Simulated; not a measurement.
# Si4Zr2, PBE: a self-consistent calculation at fixed positions

Program: an electronic-structure code (development build), plane waves with its own PAW datasets. The cell matches entry 1528853 of the Crystallography Open Database, at 1.004 times its volume per atom.

## Input

Lengths are in Å, energies in eV and positions fractional. Keys for the starting density, mixing and convergence are left out.

```yaml
crystal:
  lattice:
    - [3.725027, 0.0, 0.0]
    - [1.862514, -7.389973, 0.0]
    - [0.0, 0.0, -3.67496]
  atoms:
    - { symbol: Si, position: [0.75, 0.5, 0.75] }
    - { symbol: Si, position: [0.25, 0.5, 0.25] }
    - { symbol: Zr, position: [0.104, 0.792, 0.75] }
    - { symbol: Zr, position: [0.896, 0.208, 0.25] }
    - { symbol: Si, position: [0.439, 0.122, 0.75] }
    - { symbol: Si, position: [0.561, 0.878, 0.25] }
kpoints:
  mp_grid: { grid: [5, 3, 5], shift: [0.0, 0.0, 0.5] }
magnetization:
  spin_polarized: false
scf:
  occupations: { method: fermi_dirac }
  lower_state_search: "off"
hamiltonian:
  pseudopotentials: { kind: paw }
  xc: pbe
basis:
  ecutwfc: 420
```

## Result

- Free energy: -10914.7772 eV per cell, -1819.1295 eV per atom (its zero depends on the PAW datasets)
- Energy extrapolated to zero smearing: -10914.7519 eV per cell
- Valence electrons: 40
- k-points at the start of the run: 24
- Spin: not polarised

Electrons near each atom are the smooth valence density's integral over a sphere (radii in Å: Si 1.40, Zr 1.40). The spheres may overlap, only waves up to 11 Å⁻¹ are summed, and the values aren't ionic charges.

| Atom | Electrons |
|---|---|
| Si 1 | 3.41 |
| Si 2 | 3.41 |
| Zr 3 | 10.23 |
| Zr 4 | 10.23 |
| Si 5 | 3.53 |
| Si 6 | 3.53 |

Long-wave Fourier components of the smooth valence density, as its integral over the cell times exp(-iG·r), in electrons:

| h k l | d, Å | Re | Im |
|---|---|---|---|
| 0 1 0 | 7.390 | 3.65 | 0.00 |
| 0 2 0 | 3.695 | -9.22 | 0.00 |
| 1 0 0 | 3.612 | 8.39 | 0.00 |
| 1 1 0 | 3.612 | 8.39 | 0.00 |
| 0 1 1 | 3.291 | -10.8 | 0.00 |
| 0 1 -1 | 3.291 | 10.8 | 0.00 |
| 1 2 0 | 2.971 | -5.35 | 0.00 |
| 1 -1 0 | 2.971 | -5.35 | 0.00 |
| 0 2 1 | 2.606 | -3.58 | 0.00 |
| 0 2 -1 | 2.606 | 3.58 | 0.00 |
| 1 0 1 | 2.576 | 5.11 | 0.00 |
| 1 0 -1 | 2.576 | -5.11 | 0.00 |
| 1 1 1 | 2.576 | -5.11 | 0.00 |
| 1 1 -1 | 2.576 | 5.11 | 0.00 |

This state isn't known to be the ground state.
